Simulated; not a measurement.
# Tl2K2O2, PBE: a self-consistent calculation at fixed positions

Program: an electronic-structure code (development build), plane waves with its own PAW datasets. The cell is a slab in vacuum. It was generated, and needn't be a real material.

## Input

Lengths are in Å, energies in eV and positions fractional. Keys for the starting density, mixing and convergence are left out.

```yaml
crystal:
  lattice:
    - [6.24312, 0.0, 0.0]
    - [1.823743, -6.392045, 0.0]
    - [0.0, 0.0, 19.67450199]
  atoms:
    - { symbol: Tl, position: [0.898487, 0.58384, 0.56796873] }
    - { symbol: Tl, position: [0.151524, 0.264832, 0.43203127] }
    - { symbol: K, position: [0.66334, 0.169707, 0.51786565] }
    - { symbol: K, position: [0.371689, 0.688973, 0.47822608] }
    - { symbol: O, position: [0.763989, 0.464987, 0.45096124] }
    - { symbol: O, position: [0.269155, 0.398717, 0.54063008] }
kpoints:
  mp_grid: { grid: [3, 3, 1], shift: [0.5, 0.5, 0.0] }
magnetization:
  spin_polarized: false
scf:
  occupations: { method: fermi_dirac }
  lower_state_search: "off"
hamiltonian:
  pseudopotentials: { kind: paw }
  xc: pbe
efield:
  axis: 3
  dipole_correction: true
  amplitude: 0.209
basis:
  ecutwfc: 420
```

## Result

- Free energy: -27097.6656 eV per cell, -4516.2776 eV per atom (its zero depends on the PAW datasets)
- Energy extrapolated to zero smearing: -27097.6653 eV per cell
- Valence electrons: 56
- k-points at the start of the run: 5
- Spin: not polarised

Electrons near each atom are the smooth valence density's integral over a sphere (radii in Å: Tl 1.40, K 1.40, O 0.95). The spheres may overlap, only waves up to 11 Å⁻¹ are summed, and the values aren't ionic charges.

| Atom | Electrons |
|---|---|
| Tl 1 | 11.19 |
| Tl 2 | 11.19 |
| K 3 | 7.87 |
| K 4 | 7.88 |
| O 5 | 5.46 |
| O 6 | 5.49 |

Long-wave Fourier components of the smooth valence density, as its integral over the cell times exp(-iG·r), in electrons:

| h k l | d, Å | Re | Im |
|---|---|---|---|
| 0 0 1 | 19.674 | -52.2 | -0.59 |
| 0 0 2 | 9.837 | 42.0 | 1.02 |
| 0 0 3 | 6.558 | -28.2 | -1.21 |
| 0 1 0 | 6.392 | -20.4 | -9.90 |
| 0 1 1 | 6.079 | 14.1 | 6.98 |
| 0 1 -1 | 6.079 | 23.5 | 11.3 |
| 1 0 0 | 6.003 | 5.59 | -1.30 |
| 1 0 1 | 5.742 | -8.58 | 2.06 |
| 1 0 -1 | 5.742 | 0.08 | 0.26 |
| 0 1 2 | 5.360 | -6.72 | -3.50 |
| 0 1 -2 | 5.360 | -22.1 | -10.7 |
| 1 1 0 | 5.135 | -11.1 | -3.54 |
| 1 0 2 | 5.125 | 8.05 | -2.33 |
| 1 0 -2 | 5.125 | -6.66 | 0.80 |

This state isn't known to be the ground state.
